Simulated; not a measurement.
# Li2Br6, BLYP: a self-consistent calculation at fixed positions

Program: an electronic-structure code (development build), plane waves with its own PAW datasets. The cell is a known structure type with other elements put in, at an estimated volume. It was generated, and needn't be a real material.

## Input

Lengths are in Å, energies in eV and positions fractional. Keys for the starting density, mixing and convergence are left out.

```yaml
crystal:
  lattice:
    - [3.679201, 6.372563, 0.0]
    - [-3.679201, 6.372563, 0.0]
    - [0.0, 0.0, 4.175978]
  atoms:
    - { symbol: Li, position: [0.3333, 0.3334, 0.25] }
    - { symbol: Li, position: [0.6666, 0.6667, 0.75] }
    - { symbol: Br, position: [0.3882, 0.9136, 0.25] }
    - { symbol: Br, position: [0.0864, 0.3018, 0.75] }
    - { symbol: Br, position: [0.6982, 0.3882, 0.25] }
    - { symbol: Br, position: [0.6118, 0.0864, 0.75] }
    - { symbol: Br, position: [0.9136, 0.6982, 0.25] }
    - { symbol: Br, position: [0.3018, 0.6118, 0.75] }
kpoints:
  mp_grid: { grid: [3, 3, 4], shift: [0.0, 0.0, 0.5] }
magnetization:
  spin_polarized: false
scf:
  occupations: { method: gaussian, width: 0.0745 }
  lower_state_search: "off"
hamiltonian:
  pseudopotentials: { kind: paw }
  xc: blyp
basis:
  ecutwfc: 420
```

## Result

- Free energy: -17181.1386 eV per cell, -2147.6423 eV per atom (its zero depends on the PAW datasets)
- Energy extrapolated to zero smearing: -17181.1111 eV per cell
- Valence electrons: 48
- k-points at the start of the run: 10
- Spin: not polarised

Electrons near each atom are the smooth valence density's integral over a sphere (radii in Å: Li 1.40, Br 1.40). The spheres may overlap, only waves up to 11 Å⁻¹ are summed, and the values aren't ionic charges.

| Atom | Electrons |
|---|---|
| Li 1 | 2.48 |
| Li 2 | 2.48 |
| Br 3 | 5.91 |
| Br 4 | 5.91 |
| Br 5 | 5.91 |
| Br 6 | 5.91 |
| Br 7 | 5.91 |
| Br 8 | 5.91 |

Long-wave Fourier components of the smooth valence density, as its integral over the cell times exp(-iG·r), in electrons:

| h k l | d, Å | Re | Im |
|---|---|---|---|
| 1 0 0 | 6.373 | -5.04 | 0.00 |
| 0 1 0 | 6.373 | -5.04 | 0.00 |
| 1 1 0 | 6.373 | -5.04 | 0.00 |
| 1 -1 0 | 3.679 | -4.78 | 0.00 |
| 2 1 0 | 3.679 | -4.78 | 0.00 |
| 1 2 0 | 3.679 | -4.78 | 0.00 |
| 0 1 1 | 3.493 | 2.58 | 0.00 |
| 0 1 -1 | 3.493 | -2.58 | 0.00 |
| 1 0 1 | 3.493 | 2.58 | 0.00 |
| 1 0 -1 | 3.493 | -2.58 | 0.00 |
| 1 1 1 | 3.493 | -2.58 | 0.00 |
| 1 1 -1 | 3.493 | 2.58 | 0.00 |
| 2 0 0 | 3.186 | -2.82 | 0.00 |
| 0 2 0 | 3.186 | -2.82 | 0.00 |

This state isn't known to be the ground state.
